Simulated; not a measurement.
# Mo6Ge2N2, a composed functional: a self-consistent calculation at fixed positions

Program: an electronic-structure code (development build), plane waves with its own PAW datasets. The cell is a known structure type with other elements put in, at an estimated volume. It was generated, and needn't be a real material.

## Input

Lengths are in Å, energies in eV and positions fractional. Keys for the starting density, mixing and convergence are left out.

```yaml
crystal:
  lattice:
    - [5.709524, 0.0, 0.0]
    - [0.0, 5.709524, 0.0]
    - [0.0, 0.0, 4.261695]
  atoms:
    - { symbol: Mo, position: [0.2041, 0.7041, 0.0655] }
    - { symbol: Mo, position: [0.7041, 0.7959, 0.9345] }
    - { symbol: Mo, position: [0.7959, 0.2959, 0.0655] }
    - { symbol: Mo, position: [0.2959, 0.2041, 0.9345] }
    - { symbol: Ge, position: [0.0, 0.5, 0.548] }
    - { symbol: Ge, position: [0.5, 0.0, 0.452] }
    - { symbol: Mo, position: [0.0, 0.0, 0.5] }
    - { symbol: Mo, position: [0.5, 0.5, 0.5] }
    - { symbol: "N", position: [0.0, 0.0, 0.0] }
    - { symbol: "N", position: [0.5, 0.5, 0.0] }
kpoints:
  mp_grid: { grid: [3, 3, 4], shift: [0.0, 0.0, 0.5] }
magnetization:
  spin_polarized: false
scf:
  occupations: { method: fermi_dirac, width: 0.0852 }
  lower_state_search: "off"
hamiltonian:
  pseudopotentials: { kind: paw }
  xc: { exchange: { rpbe: 0.64, pbe: 0.36 }, correlation: pbesol }
basis:
  ecutwfc: 420
```

## Result

- Free energy: -39192.4570 eV per cell, -3919.2457 eV per atom (its zero depends on the PAW datasets)
- Energy extrapolated to zero smearing: -39192.3691 eV per cell
- Valence electrons: 122
- k-points at the start of the run: 6
- Spin: not polarised

Electrons near each atom are the smooth valence density's integral over a sphere (radii in Å: Mo 1.40, Ge 1.40, N 1.02). The spheres may overlap, only waves up to 11 Å⁻¹ are summed, and the values aren't ionic charges.

| Atom | Electrons |
|---|---|
| Mo 1 | 12.94 |
| Mo 2 | 12.94 |
| Mo 3 | 12.94 |
| Mo 4 | 12.94 |
| Ge 5 | 13.19 |
| Ge 6 | 13.19 |
| Mo 7 | 12.84 |
| Mo 8 | 12.84 |
| N 9 | 5.23 |
| N 10 | 5.23 |

Long-wave Fourier components of the smooth valence density, as its integral over the cell times exp(-iG·r), in electrons:

| h k l | d, Å | Re | Im |
|---|---|---|---|
| 0 0 1 | 4.262 | 3.25 | 0.00 |
| 1 1 0 | 4.037 | 2.12 | 0.00 |
| 1 -1 0 | 4.037 | 2.12 | 0.00 |
| 0 1 1 | 3.415 | 0.00 | -2.10 |
| 0 1 -1 | 3.415 | 0.00 | 2.10 |
| 1 0 1 | 3.415 | 0.00 | 2.10 |
| 1 0 -1 | 3.415 | 0.00 | -2.10 |
| 1 1 1 | 2.931 | 7.41 | -11.3 |
| 1 1 -1 | 2.931 | 7.41 | 11.3 |
| 1 -1 1 | 2.931 | 7.41 | 11.3 |
| 1 -1 -1 | 2.931 | 7.41 | -11.3 |
| 0 2 0 | 2.855 | 15.2 | 0.00 |
| 2 0 0 | 2.855 | 15.2 | 0.00 |
| 1 2 0 | 2.553 | -13.4 | 0.00 |

This state isn't known to be the ground state.
